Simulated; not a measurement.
# Sn2Ni2Co2, a composed functional: a self-consistent calculation at fixed positions

Program: an electronic-structure code (development build), plane waves with its own PAW datasets. The cell is strained, with displaced atoms. It was generated, and needn't be a real material.

## Input

Lengths are in Å, energies in eV and positions fractional. Keys for the starting density, mixing and convergence are left out.

```yaml
crystal:
  lattice:
    - [2.043013, 3.615491, -0.015421]
    - [-2.057816, 3.624038, -0.022347]
    - [0.008755, -0.027563, 5.198694]
  atoms:
    - { symbol: Sn, position: [0.350484, 0.312071, 0.250443] }
    - { symbol: Sn, position: [0.667182, 0.658303, 0.75111] }
    - { symbol: Ni, position: [0.343679, 0.316863, 0.75505] }
    - { symbol: Ni, position: [0.683393, 0.686437, 0.270894] }
    - { symbol: Co, position: [0.020714, 0.000523, 0.008816] }
    - { symbol: Co, position: [0.012169, 0.987927, 0.499268] }
kpoints:
  mp_grid: { grid: [5, 5, 4], shift: [0.0, 0.5, 0.0] }
magnetization:
  spin_polarized: false
scf:
  occupations: { method: fermi_dirac }
  lower_state_search: "off"
hamiltonian:
  pseudopotentials: { kind: paw }
  xc:
    exchange: { pbe: { weight: 1.0, kappa: 0.487, mu: 0.139 } }
    correlation: pbe
basis:
  ecutwfc: 420
```

## Result

- Free energy: -33691.8223 eV per cell, -5615.3037 eV per atom (its zero depends on the PAW datasets)
- Energy extrapolated to zero smearing: -33691.7346 eV per cell
- Valence electrons: 98
- k-points at the start of the run: 51
- Spin: not polarised

Electrons near each atom are the smooth valence density's integral over a sphere (radii in Å: Sn 1.40, Ni 1.38, Co 1.39). The spheres may overlap, only waves up to 11 Å⁻¹ are summed, and the values aren't ionic charges.

| Atom | Electrons |
|---|---|
| Sn 1 | 12.80 |
| Sn 2 | 12.72 |
| Ni 3 | 18.13 |
| Ni 4 | 18.22 |
| Co 5 | 16.82 |
| Co 6 | 16.87 |

Long-wave Fourier components of the smooth valence density, as its integral over the cell times exp(-iG·r), in electrons:

| h k l | d, Å | Re | Im |
|---|---|---|---|
| 0 0 1 | 5.199 | -1.59 | -0.78 |
| 1 1 0 | 3.620 | 0.17 | -0.47 |
| 0 1 0 | 3.574 | 7.00 | 0.31 |
| 1 0 0 | 3.562 | 2.92 | -1.05 |
| 1 1 -1 | 2.985 | 8.15 | -1.85 |
| 0 1 -1 | 2.957 | -10.0 | -0.57 |
| 1 1 1 | 2.956 | -6.48 | 1.69 |
| 1 0 -1 | 2.941 | -9.59 | -0.53 |
| 1 0 1 | 2.935 | 10.3 | -4.64 |
| 0 1 1 | 2.934 | 11.1 | -5.34 |
| 0 0 2 | 2.599 | -15.9 | 3.06 |
| 1 1 -2 | 2.122 | 37.1 | 0.71 |
| 0 1 -2 | 2.110 | 35.6 | 3.89 |
| 1 0 -2 | 2.102 | 38.3 | -0.36 |

This state isn't known to be the ground state.
